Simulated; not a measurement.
# Rb2NaCrF6, a composed functional: a self-consistent calculation at fixed positions

Program: an electronic-structure code (development build), plane waves with its own PAW datasets. The cell is strained, with displaced atoms. It was generated, and needn't be a real material.

## Input

Lengths are in Å, energies in eV and positions fractional. Keys for the starting density, mixing and convergence are left out.

```yaml
crystal:
  lattice:
    - [0.125114, 4.28713, 4.237185]
    - [4.250355, 0.022513, 4.339785]
    - [4.192119, 4.331494, 0.08075]
  atoms:
    - { symbol: Rb, position: [0.254493, 0.25684, 0.249826] }
    - { symbol: Rb, position: [0.753095, 0.756432, 0.734867] }
    - { symbol: Na, position: [0.501788, 0.496826, 0.494127] }
    - { symbol: Cr, position: [0.002295, 0.995474, 0.006513] }
    - { symbol: F, position: [0.771245, 0.222311, 0.233604] }
    - { symbol: F, position: [0.242171, 0.768755, 0.228291] }
    - { symbol: F, position: [0.233015, 0.767083, 0.767184] }
    - { symbol: F, position: [0.765436, 0.227179, 0.7772] }
    - { symbol: F, position: [0.229785, 0.235536, 0.772095] }
    - { symbol: F, position: [0.770301, 0.774522, 0.228498] }
kpoints:
  mp_grid: { grid: [4, 4, 4], shift: [0.5, 0.5, 0.5] }
magnetization:
  spin_polarized: false
scf:
  occupations: { method: fermi_dirac }
  lower_state_search: "off"
hamiltonian:
  pseudopotentials: { kind: paw }
  xc: { exchange: { pbe: 0.36, rpw86: 0.64 }, correlation: pbe }
basis:
  ecutwfc: 420
```

## Result

- Free energy: -16352.8606 eV per cell, -1635.2861 eV per atom (its zero depends on the PAW datasets)
- Energy extrapolated to zero smearing: -16352.6560 eV per cell
- Valence electrons: 83
- k-points at the start of the run: 32
- Spin: not polarised

Electrons near each atom are the smooth valence density's integral over a sphere (radii in Å: Rb 1.40, Na 1.40, Cr 1.40, F 0.96). The spheres may overlap, only waves up to 11 Å⁻¹ are summed, and the values aren't ionic charges.

| Atom | Electrons |
|---|---|
| Rb 1 | 7.46 |
| Rb 2 | 7.47 |
| Na 3 | 8.44 |
| Cr 4 | 14.00 |
| F 5 | 6.73 |
| F 6 | 6.70 |
| F 7 | 6.71 |
| F 8 | 6.70 |
| F 9 | 6.70 |
| F 10 | 6.71 |

Long-wave Fourier components of the smooth valence density, as the integral over the cell of the density times exp(-iG·r), in electrons:

| h k l | d, Å | Re | Im |
|---|---|---|---|
| 1 1 1 | 4.978 | 8.85 | -0.72 |
| 0 1 0 | 4.942 | 8.89 | 0.20 |
| 0 0 1 | 4.849 | 8.27 | -0.79 |
| 1 0 0 | 4.782 | 7.80 | -0.14 |
| 1 0 1 | 4.298 | 19.6 | -0.42 |
| 1 1 0 | 4.245 | 19.7 | 1.49 |
| 0 1 1 | 4.155 | 19.6 | -0.64 |
| 1 2 1 | 3.037 | 14.0 | -0.06 |
| 0 1 -1 | 3.029 | 14.0 | 0.17 |
| 2 1 1 | 3.012 | 13.7 | 0.49 |
| 1 1 2 | 3.011 | 13.8 | 0.11 |
| 1 -1 0 | 2.964 | 13.6 | 0.79 |
| 1 0 -1 | 2.907 | 13.4 | -0.62 |
| 2 1 2 | 2.599 | 0.37 | -0.96 |

This state isn't known to be the ground state. Spin polarisation was switched off, and a magnetic state may lie much lower.
